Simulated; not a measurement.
# K2NBr6, a composed functional: a self-consistent calculation at fixed positions

Program: an electronic-structure code (development build), plane waves with its own PAW datasets. The cell is a known structure type with other elements put in, then strained and with its atoms displaced. It was generated, and needn't be a real material.

## Input

Lengths are in Å, energies in eV and positions fractional. Keys for the starting density, mixing and convergence are left out.

```yaml
crystal:
  lattice:
    - [0.09932, 5.211127, 5.080875]
    - [5.384238, 0.02498, 5.155215]
    - [5.15, 5.051229, 0.259218]
  atoms:
    - { symbol: K, position: [0.257652, 0.287677, 0.205833] }
    - { symbol: K, position: [0.749061, 0.757004, 0.775717] }
    - { symbol: "N", position: [0.994722, 0.006131, 0.993486] }
    - { symbol: Br, position: [0.724952, 0.253628, 0.2672] }
    - { symbol: Br, position: [0.241692, 0.760248, 0.260417] }
    - { symbol: Br, position: [0.273571, 0.732027, 0.784199] }
    - { symbol: Br, position: [0.753702, 0.258221, 0.755105] }
    - { symbol: Br, position: [0.267888, 0.211127, 0.783283] }
    - { symbol: Br, position: [0.732386, 0.746993, 0.257098] }
kpoints:
  mp_grid: { grid: [3, 3, 3], shift: [0.0, 0.0, 0.0] }
magnetization:
  spin_polarized: false
scf:
  occupations: { method: fermi_dirac }
  lower_state_search: "off"
hamiltonian:
  pseudopotentials: { kind: paw }
  xc:
    exchange: { pbe: { weight: 1.0, kappa: 0.529, mu: 0.1073 } }
    correlation: { pbe: { weight: 1.0, beta: 0.0366 } }
basis:
  ecutwfc: 420
```

## Result

- Free energy: -19779.1054 eV per cell, -2197.6784 eV per atom (its zero depends on the PAW datasets)
- Energy extrapolated to zero smearing: -19779.0074 eV per cell
- Valence electrons: 65
- k-points at the start of the run: 14
- Spin: not polarised

Electrons near each atom are the smooth valence density's integral over a sphere (radii in Å: K 1.40, N 1.02, Br 1.40). The spheres may overlap, only waves up to 11 Å⁻¹ are summed, and the values aren't ionic charges.

| Atom | Electrons |
|---|---|
| K 1 | 7.81 |
| K 2 | 7.79 |
| N 3 | 4.09 |
| Br 4 | 5.87 |
| Br 5 | 5.87 |
| Br 6 | 5.88 |
| Br 7 | 5.87 |
| Br 8 | 5.86 |
| Br 9 | 5.86 |

Long-wave Fourier components of the smooth valence density, as its integral over the cell times exp(-iG·r), in electrons:

| h k l | d, Å | Re | Im |
|---|---|---|---|
| 1 1 1 | 6.044 | 3.81 | 0.09 |
| 0 1 0 | 5.997 | 3.56 | 0.21 |
| 1 0 0 | 5.885 | 1.48 | 0.19 |
| 0 0 1 | 5.643 | 8.80 | 0.04 |
| 0 1 1 | 5.207 | 0.61 | 1.32 |
| 1 0 1 | 5.115 | 0.12 | -2.70 |
| 1 1 0 | 4.978 | 0.75 | 0.95 |
| 1 2 1 | 3.723 | 7.27 | -4.57 |
| 1 -1 0 | 3.701 | 7.36 | 0.46 |
| 2 1 1 | 3.637 | 7.27 | -1.38 |
| 1 1 2 | 3.599 | 7.26 | 1.94 |
| 0 1 -1 | 3.502 | 6.91 | -2.71 |
| 1 0 -1 | 3.485 | 7.24 | -2.53 |
| 0 2 1 | 3.195 | 4.58 | 0.01 |

This state isn't known to be the ground state.
